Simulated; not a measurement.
# Be2SiO8Ag4, PBE: a self-consistent calculation at fixed positions

Program: an electronic-structure code (development build), plane waves with its own PAW datasets. The cell is a crystal's, with a point defect. It was generated, and needn't be a real material.

## Input

Lengths are in Å, energies in eV and positions fractional. Keys for the starting density, mixing and convergence are left out.

```yaml
crystal:
  lattice:
    - [6.863575, -0.005511, 0.002709]
    - [-0.004344, 5.430585, -0.009132]
    - [0.042884, -0.009037, 5.35046]
  atoms:
    - { symbol: Be, position: [0.982072, 0.204103, 0.997706] }
    - { symbol: Be, position: [0.510648, 0.801158, 0.515951] }
    - { symbol: Si, position: [0.74299, 0.310992, 0.53684] }
    - { symbol: O, position: [0.721535, 0.589625, 0.414428] }
    - { symbol: O, position: [0.20921, 0.413966, 0.919755] }
    - { symbol: Ag, position: [0.503731, 0.196073, 0.968517] }
    - { symbol: Ag, position: [0.001496, 0.797301, 0.498936] }
    - { symbol: O, position: [0.291546, 0.70446, 0.312457] }
    - { symbol: O, position: [0.777657, 0.31298, 0.819339] }
    - { symbol: Ag, position: [0.747504, 0.717084, 0.026643] }
    - { symbol: Ag, position: [0.263746, 0.304443, 0.478529] }
    - { symbol: O, position: [0.943775, 0.242579, 0.36922] }
    - { symbol: O, position: [0.42429, 0.786862, 0.863723] }
    - { symbol: O, position: [0.577939, 0.146381, 0.449152] }
    - { symbol: O, position: [0.049284, 0.862887, 0.922179] }
kpoints:
  mp_grid: { grid: [3, 4, 4], shift: [0.0, 0.5, 0.0] }
magnetization:
  spin_polarized: false
scf:
  occupations: { method: fermi_dirac }
  lower_state_search: "off"
hamiltonian:
  pseudopotentials: { kind: paw }
  xc: pbe
basis:
  ecutwfc: 420
```

## Result

- Free energy: -35712.8408 eV per cell, -2380.8561 eV per atom (its zero depends on the PAW datasets)
- Energy extrapolated to zero smearing: -35712.6108 eV per cell
- Valence electrons: 132
- k-points at the start of the run: 24
- Spin: not polarised

Electrons near each atom are the smooth valence density's integral over a sphere (radii in Å: Be 1.31, Si 1.40, O 0.95, Ag 1.40). The spheres may overlap, only waves up to 11 Å⁻¹ are summed, and the values aren't ionic charges.

| Atom | Electrons |
|---|---|
| Be 1 | 1.93 |
| Be 2 | 1.87 |
| Si 3 | 7.98 |
| O 4 | 5.79 |
| O 5 | 5.33 |
| Ag 6 | 17.92 |
| Ag 7 | 17.85 |
| O 8 | 5.37 |
| O 9 | 5.91 |
| Ag 10 | 17.91 |
| Ag 11 | 17.82 |
| O 12 | 5.73 |
| O 13 | 5.34 |
| O 14 | 5.86 |
| O 15 | 5.37 |

Long-wave Fourier components of the smooth valence density, as its integral over the cell times exp(-iG·r), in electrons:

| h k l | d, Å | Re | Im |
|---|---|---|---|
| 1 0 0 | 6.863 | -1.25 | 3.95 |
| 0 1 0 | 5.431 | -3.45 | -1.53 |
| 0 0 1 | 5.350 | -2.99 | -0.41 |
| 1 -1 0 | 4.262 | 14.4 | -22.2 |
| 1 1 0 | 4.255 | -16.1 | 23.8 |
| 1 0 1 | 4.237 | -21.5 | 14.2 |
| 1 0 -1 | 4.203 | -22.3 | 20.4 |
| 0 1 -1 | 3.818 | -1.29 | 2.92 |
| 0 1 1 | 3.805 | 7.59 | 8.67 |
| 2 0 0 | 3.432 | -4.28 | 1.19 |
| 1 -1 1 | 3.346 | -0.58 | -7.71 |
| 1 1 1 | 3.335 | -10.4 | -1.70 |
| 1 1 -1 | 3.326 | -4.65 | -8.48 |
| 1 -1 -1 | 3.321 | -8.13 | 3.79 |

This state isn't known to be the ground state.
